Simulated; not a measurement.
# Be7B4C4, PBEsol: a self-consistent calculation at fixed positions

Program: an electronic-structure code (development build), plane waves with its own PAW datasets. The cell is a known structure type with other elements put in, then strained and with its atoms displaced. It was generated, and needn't be a real material.

## Input

Lengths are in Å, energies in eV and positions fractional. Keys for the starting density, mixing and convergence are left out.

```yaml
crystal:
  lattice:
    - [-0.056359, 2.858846, 0.03226]
    - [2.852499, -0.055264, 0.0733]
    - [1.023206, 1.240014, -14.393054]
  atoms:
    - { symbol: Be, position: [0.632238, 0.577411, 0.704559] }
    - { symbol: Be, position: [0.341328, 0.366889, 0.296759] }
    - { symbol: B, position: [0.597982, 0.592873, 0.889263] }
    - { symbol: B, position: [0.423299, 0.422148, 0.112263] }
    - { symbol: Be, position: [0.236043, 0.203426, 0.579957] }
    - { symbol: Be, position: [0.724298, 0.770209, 0.426163] }
    - { symbol: B, position: [0.579124, 0.003164, 0.938537] }
    - { symbol: B, position: [0.459312, 0.991338, 0.060958] }
    - { symbol: C, position: [0.197363, 0.142042, 0.706909] }
    - { symbol: C, position: [0.896242, 0.753496, 0.298595] }
    - { symbol: Be, position: [0.129032, 0.107277, 0.836633] }
    - { symbol: Be, position: [0.928064, 0.87406, 0.15859] }
    - { symbol: Be, position: [0.005975, 0.517159, 0.991571] }
    - { symbol: C, position: [0.69112, 0.705656, 0.565547] }
    - { symbol: C, position: [0.304571, 0.293856, 0.438013] }
kpoints:
  mp_grid: { grid: [6, 6, 2], shift: [0.0, 0.0, 0.5] }
magnetization:
  spin_polarized: false
scf:
  occupations: { method: fermi_dirac }
  lower_state_search: "off"
hamiltonian:
  pseudopotentials: { kind: paw }
  xc: pbesol
basis:
  ecutwfc: 420
```

## Result

- Free energy: -2216.1562 eV per cell, -147.7437 eV per atom (its zero depends on the PAW datasets)
- Energy extrapolated to zero smearing: -2216.0625 eV per cell
- Valence electrons: 42
- k-points at the start of the run: 36
- Spin: not polarised

Electrons near each atom are the smooth valence density's integral over a sphere (radii in Å: Be 1.31, B 1.15, C 1.06). The spheres may overlap, only waves up to 11 Å⁻¹ are summed, and the values aren't ionic charges.

| Atom | Electrons |
|---|---|
| Be 1 | 2.42 |
| Be 2 | 2.47 |
| B 3 | 3.55 |
| B 4 | 3.43 |
| Be 5 | 2.63 |
| Be 6 | 2.70 |
| B 7 | 3.78 |
| B 8 | 3.65 |
| C 9 | 3.74 |
| C 10 | 3.68 |
| Be 11 | 2.42 |
| Be 12 | 2.35 |
| Be 13 | 2.49 |
| C 14 | 3.50 |
| C 15 | 3.51 |

Long-wave Fourier components of the smooth valence density, as its integral over the cell times exp(-iG·r), in electrons:

| h k l | d, Å | Re | Im |
|---|---|---|---|
| 0 0 1 | 14.428 | -0.15 | 0.31 |
| 0 0 2 | 7.214 | 2.92 | 0.19 |
| 0 0 3 | 4.809 | 2.54 | -0.06 |
| 0 0 4 | 3.607 | -1.42 | 0.09 |
| 0 0 5 | 2.886 | -5.64 | 0.48 |
| 1 0 0 | 2.849 | -3.22 | -0.61 |
| 0 1 0 | 2.849 | 0.31 | 0.68 |
| 1 0 1 | 2.836 | -1.52 | -0.49 |
| 0 1 1 | 2.820 | 3.25 | 1.43 |
| 0 1 -1 | 2.771 | -0.45 | -1.27 |
| 1 0 -1 | 2.756 | -2.92 | 1.53 |
| 1 0 2 | 2.721 | -5.46 | 1.74 |
| 0 1 2 | 2.693 | -1.00 | -0.73 |
| 0 1 -2 | 2.609 | -0.06 | 0.48 |

This state isn't known to be the ground state.
